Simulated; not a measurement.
# Rb4Nb4O12, PBE: a self-consistent calculation at fixed positions

Program: an electronic-structure code (development build), plane waves with its own PAW datasets. The cell is strained, with displaced atoms. It was generated, and needn't be a real material.

## Input

Lengths are in Å, energies in eV and positions fractional. Keys for the starting density, mixing and convergence are left out.

```yaml
crystal:
  lattice:
    - [-8.030941, -3.057902, 2.868144]
    - [-0.067433, -5.949475, 5.717831]
    - [0.026938, 3.01952, 2.90338]
  atoms:
    - { symbol: Rb, position: [0.000297, 0.00031, 0.990771] }
    - { symbol: Rb, position: [0.008571, 0.498266, 0.003181] }
    - { symbol: Rb, position: [0.497808, 0.253817, 0.999071] }
    - { symbol: Rb, position: [0.500252, 0.755314, 0.997238] }
    - { symbol: Nb, position: [0.248585, 0.136817, 0.517956] }
    - { symbol: Nb, position: [0.248951, 0.637905, 0.526598] }
    - { symbol: Nb, position: [0.755276, 0.380386, 0.517735] }
    - { symbol: Nb, position: [0.74597, 0.886205, 0.53271] }
    - { symbol: O, position: [0.004241, 0.225919, 0.470474] }
    - { symbol: O, position: [0.997905, 0.727934, 0.447312] }
    - { symbol: O, position: [0.505, 0.478857, 0.471877] }
    - { symbol: O, position: [0.498296, 0.980182, 0.457609] }
    - { symbol: O, position: [0.258793, 0.349339, 0.48647] }
    - { symbol: O, position: [0.251857, 0.850127, 0.487375] }
    - { symbol: O, position: [0.748688, 0.105211, 0.481766] }
    - { symbol: O, position: [0.758231, 0.602975, 0.479793] }
    - { symbol: O, position: [0.252733, 0.118212, 0.962228] }
    - { symbol: O, position: [0.246239, 0.616071, 0.961306] }
    - { symbol: O, position: [0.749311, 0.368382, 0.950864] }
    - { symbol: O, position: [0.750275, 0.868694, 0.964857] }
kpoints:
  mp_grid: { grid: [3, 3, 4], shift: [0.5, 0.5, 0.5] }
magnetization:
  spin_polarized: false
scf:
  occupations: { method: fermi_dirac }
  lower_state_search: "off"
hamiltonian:
  pseudopotentials: { kind: paw }
  xc: pbe
basis:
  ecutwfc: 420
```

## Result

- Free energy: -38106.4034 eV per cell, -1905.3202 eV per atom (its zero depends on the PAW datasets)
- Energy extrapolated to zero smearing: -38106.4034 eV per cell
- Valence electrons: 160
- k-points at the start of the run: 18
- Spin: not polarised

Electrons near each atom are the smooth valence density's integral over a sphere (radii in Å: Rb 1.40, Nb 1.40, O 0.95). The spheres may overlap, only waves up to 11 Å⁻¹ are summed, and the values aren't ionic charges.

| Atom | Electrons |
|---|---|
| Rb 1 | 7.57 |
| Rb 2 | 7.58 |
| Rb 3 | 7.57 |
| Rb 4 | 7.57 |
| Nb 5 | 12.12 |
| Nb 6 | 12.15 |
| Nb 7 | 12.06 |
| Nb 8 | 12.09 |
| O 9 | 5.75 |
| O 10 | 5.71 |
| O 11 | 5.71 |
| O 12 | 5.73 |
| O 13 | 5.76 |
| O 14 | 5.79 |
| O 15 | 5.75 |
| O 16 | 5.73 |
| O 17 | 5.73 |
| O 18 | 5.74 |
| O 19 | 5.74 |
| O 20 | 5.75 |

Long-wave Fourier components of the smooth valence density, as the integral over the cell of the density times exp(-iG·r), in electrons:

| h k l | d, Å | Re | Im |
|---|---|---|---|
| 1 0 0 | 7.996 | 0.13 | -0.48 |
| 1 1 0 | 7.376 | -0.72 | 0.46 |
| 0 1 0 | 7.281 | 0.39 | -0.53 |
| 2 1 0 | 4.509 | 0.52 | 0.03 |
| 1 -1 0 | 4.444 | -0.63 | 0.03 |
| 0 0 1 | 4.185 | -32.2 | 3.89 |
| 1 2 0 | 4.122 | -32.1 | 1.82 |
| 2 0 0 | 3.998 | -31.8 | 0.06 |
| 1 0 -1 | 3.727 | 0.17 | -0.13 |
| 1 1 -1 | 3.706 | -0.41 | -0.34 |
| 1 0 1 | 3.689 | -0.09 | -0.66 |
| 2 2 0 | 3.688 | 0.63 | -0.37 |
| 0 1 -1 | 3.675 | -0.29 | 0.43 |
| 0 2 0 | 3.640 | -1.05 | 0.28 |

This state isn't known to be the ground state.
